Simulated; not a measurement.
# Li8Bi4Si4, a composed functional: a self-consistent calculation at fixed positions

Program: an electronic-structure code (development build), plane waves with its own PAW datasets. The cell is a known structure type with other elements put in, then strained and with its atoms displaced. It was generated, and needn't be a real material.

## Input

Lengths are in Å, energies in eV and positions fractional. Keys for the starting density, mixing and convergence are left out.

```yaml
crystal:
  lattice:
    - [4.688395, 0.013495, 0.010105]
    - [-2.332511, 4.045756, -0.005816]
    - [0.039133, -0.003415, 18.171055]
  atoms:
    - { symbol: Li, position: [0.301167, 0.65466, 0.051772] }
    - { symbol: Li, position: [0.689047, 0.343373, 0.958254] }
    - { symbol: Bi, position: [0.962304, 0.931457, 0.378087] }
    - { symbol: Bi, position: [0.029059, 0.014816, 0.61657] }
    - { symbol: Li, position: [0.299344, 0.62198, 0.533203] }
    - { symbol: Li, position: [0.702619, 0.38882, 0.45033] }
    - { symbol: Bi, position: [0.974214, 0.973239, 0.135886] }
    - { symbol: Bi, position: [0.961911, 0.96025, 0.871825] }
    - { symbol: Si, position: [0.316402, 0.738805, 0.875026] }
    - { symbol: Si, position: [0.696338, 0.346242, 0.129623] }
    - { symbol: Li, position: [0.353783, 0.68284, 0.702508] }
    - { symbol: Li, position: [0.647577, 0.336651, 0.285239] }
    - { symbol: Li, position: [0.416744, 0.71445, 0.199976] }
    - { symbol: Li, position: [0.683542, 0.305664, 0.784647] }
    - { symbol: Si, position: [0.336463, 0.710344, 0.375603] }
    - { symbol: Si, position: [0.672495, 0.315952, 0.626354] }
kpoints:
  mp_grid: { grid: [5, 5, 1], shift: [0.0, 0.5, 0.0] }
magnetization:
  spin_polarized: false
scf:
  occupations: { method: gaussian, width: 0.2784 }
  lower_state_search: "off"
hamiltonian:
  pseudopotentials: { kind: paw }
  xc: { exchange: slater, correlation: pbe }
basis:
  ecutwfc: 420
```

## Result

- Free energy: -51919.3558 eV per cell, -3244.9597 eV per atom (its zero depends on the PAW datasets)
- Energy extrapolated to zero smearing: -51919.2324 eV per cell
- Valence electrons: 100
- k-points at the start of the run: 13
- Spin: not polarised

Electrons near each atom are the smooth valence density's integral over a sphere (radii in Å: Li 1.40, Bi 1.40, Si 1.40). The spheres may overlap, only waves up to 11 Å⁻¹ are summed, and the values aren't ionic charges.

| Atom | Electrons |
|---|---|
| Li 1 | 2.54 |
| Li 2 | 2.52 |
| Bi 3 | 13.05 |
| Bi 4 | 12.96 |
| Li 5 | 2.55 |
| Li 6 | 2.67 |
| Bi 7 | 13.01 |
| Bi 8 | 13.04 |
| Si 9 | 3.29 |
| Si 10 | 3.21 |
| Li 11 | 2.52 |
| Li 12 | 2.53 |
| Li 13 | 2.73 |
| Li 14 | 2.55 |
| Si 15 | 3.26 |
| Si 16 | 3.15 |

Long-wave Fourier components of the smooth valence density, as its integral over the cell times exp(-iG·r), in electrons:

| h k l | d, Å | Re | Im |
|---|---|---|---|
| 0 0 1 | 18.171 | -1.76 | -1.34 |
| 0 0 2 | 9.085 | -0.85 | -0.39 |
| 0 0 3 | 6.057 | -4.76 | 1.38 |
| 0 0 4 | 4.543 | -44.3 | 2.07 |
| 1 0 0 | 4.068 | 28.9 | 5.64 |
| 0 1 0 | 4.053 | 28.4 | 8.32 |
| 1 -1 0 | 4.048 | 27.0 | -3.55 |
| 1 0 1 | 3.973 | 1.79 | 2.98 |
| 1 0 -1 | 3.967 | -3.86 | 2.26 |
| 0 1 -1 | 3.956 | -3.44 | -0.13 |
| 0 1 1 | 3.955 | 3.95 | 1.18 |
| 1 -1 1 | 3.955 | -2.66 | 0.05 |
| 1 -1 -1 | 3.948 | -1.12 | 3.40 |
| 1 0 2 | 3.718 | -3.75 | -1.20 |

This state isn't known to be the ground state.
